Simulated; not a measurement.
# Sn2Ta2S8Li4, r2SCAN: a self-consistent calculation at fixed positions

Program: an electronic-structure code (development build), plane waves with its own PAW datasets. The cell is a known structure type with other elements put in, at an estimated volume. It was generated, and needn't be a real material.

## Input

Lengths are in Å, energies in eV and positions fractional. Keys for the starting density, mixing and convergence are left out.

```yaml
crystal:
  lattice:
    - [7.718557, 0.0, 0.0]
    - [0.0, 6.760857, 0.0]
    - [0.0, 0.0, 6.295347]
  atoms:
    - { symbol: Sn, position: [0.5, 0.16993, 0.80797] }
    - { symbol: Sn, position: [0.0, 0.83007, 0.30797] }
    - { symbol: Ta, position: [0.5, 0.84284, 0.30459] }
    - { symbol: Ta, position: [0.0, 0.15716, 0.80459] }
    - { symbol: S, position: [0.5, 0.18476, 0.1754] }
    - { symbol: S, position: [0.0, 0.81524, 0.6754] }
    - { symbol: S, position: [0.5, 0.84406, 0.6973] }
    - { symbol: S, position: [0.0, 0.15594, 0.1973] }
    - { symbol: S, position: [0.25928, 0.3368, 0.6806] }
    - { symbol: S, position: [0.24072, 0.6632, 0.1806] }
    - { symbol: S, position: [0.74072, 0.3368, 0.6806] }
    - { symbol: S, position: [0.75928, 0.6632, 0.1806] }
    - { symbol: Li, position: [0.2453, 0.3324, 0.304] }
    - { symbol: Li, position: [0.2547, 0.6676, 0.804] }
    - { symbol: Li, position: [0.7547, 0.3324, 0.304] }
    - { symbol: Li, position: [0.7453, 0.6676, 0.804] }
kpoints:
  mp_grid: { grid: [3, 3, 3], shift: [0.0, 0.5, 0.0] }
magnetization:
  spin_polarized: false
scf:
  occupations: { method: fermi_dirac }
  lower_state_search: "off"
hamiltonian:
  pseudopotentials: { kind: paw }
  xc: r2scan
basis:
  ecutwfc: 500
```

## Result

- Free energy: -40042.7608 eV per cell, -2502.6725 eV per atom (its zero depends on the PAW datasets)
- Energy extrapolated to zero smearing: -40042.5627 eV per cell
- Valence electrons: 114
- k-points at the start of the run: 8
- Spin: not polarised

Electrons near each atom are the smooth valence density's integral over a sphere (radii in Å: Sn 1.40, Ta 1.40, S 1.32, Li 1.40). The spheres may overlap, only waves up to 11 Å⁻¹ are summed, and the values aren't ionic charges.

| Atom | Electrons |
|---|---|
| Sn 1 | 12.68 |
| Sn 2 | 12.68 |
| Ta 3 | 11.14 |
| Ta 4 | 11.14 |
| S 5 | 5.55 |
| S 6 | 5.55 |
| S 7 | 5.54 |
| S 8 | 5.54 |
| S 9 | 5.53 |
| S 10 | 5.53 |
| S 11 | 5.53 |
| S 12 | 5.53 |
| Li 13 | 3.05 |
| Li 14 | 3.05 |
| Li 15 | 3.05 |
| Li 16 | 3.05 |

Long-wave Fourier components of the smooth valence density, as its integral over the cell times exp(-iG·r), in electrons:

| h k l | d, Å | Re | Im |
|---|---|---|---|
| 0 1 0 | 6.761 | 17.9 | 0.00 |
| 1 1 0 | 5.086 | 0.00 | 4.41 |
| 1 -1 0 | 5.086 | 0.00 | -4.41 |
| 1 0 1 | 4.878 | -2.04 | -3.79 |
| 1 0 -1 | 4.878 | -2.04 | 3.79 |
| 0 1 1 | 4.607 | 24.2 | -8.91 |
| 0 1 -1 | 4.607 | -24.2 | -8.91 |
| 1 1 1 | 3.956 | -0.30 | -0.86 |
| 1 1 -1 | 3.956 | -0.30 | 0.86 |
| 1 -1 1 | 3.956 | -0.30 | -0.86 |
| 1 -1 -1 | 3.956 | -0.30 | 0.86 |
| 2 0 0 | 3.859 | 27.6 | 0.00 |
| 0 2 0 | 3.380 | -32.2 | 0.00 |
| 2 1 0 | 3.352 | 33.2 | 0.00 |

This state isn't known to be the ground state.
